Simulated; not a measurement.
# O3Si3Yb3, a composed functional: a self-consistent calculation at fixed positions

Program: an electronic-structure code (development build), plane waves with its own PAW datasets. The cell is a known structure type with other elements put in, then strained and with its atoms displaced. It was generated, and needn't be a real material.

## Input

Lengths are in Å, energies in eV and positions fractional. Keys for the starting density, mixing and convergence are left out.

```yaml
crystal:
  lattice:
    - [6.389584, 0.196663, -0.051572]
    - [-3.024477, 5.702906, -0.082357]
    - [-0.030637, -0.074182, 3.980728]
  atoms:
    - { symbol: O, position: [0.260763, 0.023755, 0.000529] }
    - { symbol: O, position: [0.749922, 0.758808, 0.981045] }
    - { symbol: O, position: [0.993037, 0.255616, 0.027165] }
    - { symbol: Si, position: [0.354091, 0.688883, 0.019847] }
    - { symbol: Si, position: [0.650058, 0.31929, 0.016045] }
    - { symbol: Si, position: [0.001291, 0.974711, 0.501434] }
    - { symbol: Yb, position: [0.585637, 0.989563, 0.500908] }
    - { symbol: Yb, position: [0.409639, 0.413508, 0.492359] }
    - { symbol: Yb, position: [0.989559, 0.57807, 0.485248] }
kpoints:
  mp_grid: { grid: [3, 3, 5], shift: [0.5, 0.0, 0.5] }
magnetization:
  spin_polarized: false
scf:
  occupations: { method: fermi_dirac, width: 0.0222 }
  lower_state_search: standard
hamiltonian:
  pseudopotentials: { kind: paw }
  xc: { exchange: r2scan, correlation: pbesol }
basis:
  ecutwfc: 500
```

## Result

- Free energy: -45079.8843 eV per cell, -5008.8760 eV per atom (its zero depends on the PAW datasets)
- Energy extrapolated to zero smearing: -45079.8778 eV per cell
- Valence electrons: 102
- k-points at the start of the run: 23
- Spin: not polarised

Electrons near each atom are the smooth valence density's integral over a sphere (radii in Å: O 0.95, Si 1.40, Yb 1.40). The spheres may overlap, only waves up to 11 Å⁻¹ are summed, and the values aren't ionic charges.

| Atom | Electrons |
|---|---|
| O 1 | 5.46 |
| O 2 | 5.46 |
| O 3 | 5.43 |
| Si 4 | 3.34 |
| Si 5 | 3.33 |
| Si 6 | 3.00 |
| Yb 7 | 22.20 |
| Yb 8 | 22.17 |
| Yb 9 | 22.18 |

Long-wave Fourier components of the smooth valence density, as its integral over the cell times exp(-iG·r), in electrons:

| h k l | d, Å | Re | Im |
|---|---|---|---|
| 0 1 0 | 5.790 | -9.56 | 0.06 |
| 1 0 0 | 5.735 | -10.3 | 1.14 |
| 1 -1 0 | 5.453 | -8.59 | 1.22 |
| 0 0 1 | 3.978 | -39.5 | -3.27 |
| 1 1 0 | 3.394 | -25.1 | 22.0 |
| 0 1 -1 | 3.336 | 16.2 | -3.70 |
| 1 0 -1 | 3.317 | 14.6 | 1.07 |
| 0 1 1 | 3.224 | 14.1 | 1.14 |
| 1 0 1 | 3.223 | 12.7 | -2.08 |
| 1 -1 1 | 3.222 | 13.7 | 0.55 |
| 1 -2 0 | 3.219 | -18.8 | 24.0 |
| 1 -1 -1 | 3.206 | 13.9 | -1.87 |
| 2 -1 0 | 3.190 | -22.3 | -25.9 |
| 0 2 0 | 2.895 | 27.2 | 2.95 |

This state isn't known to be the ground state.
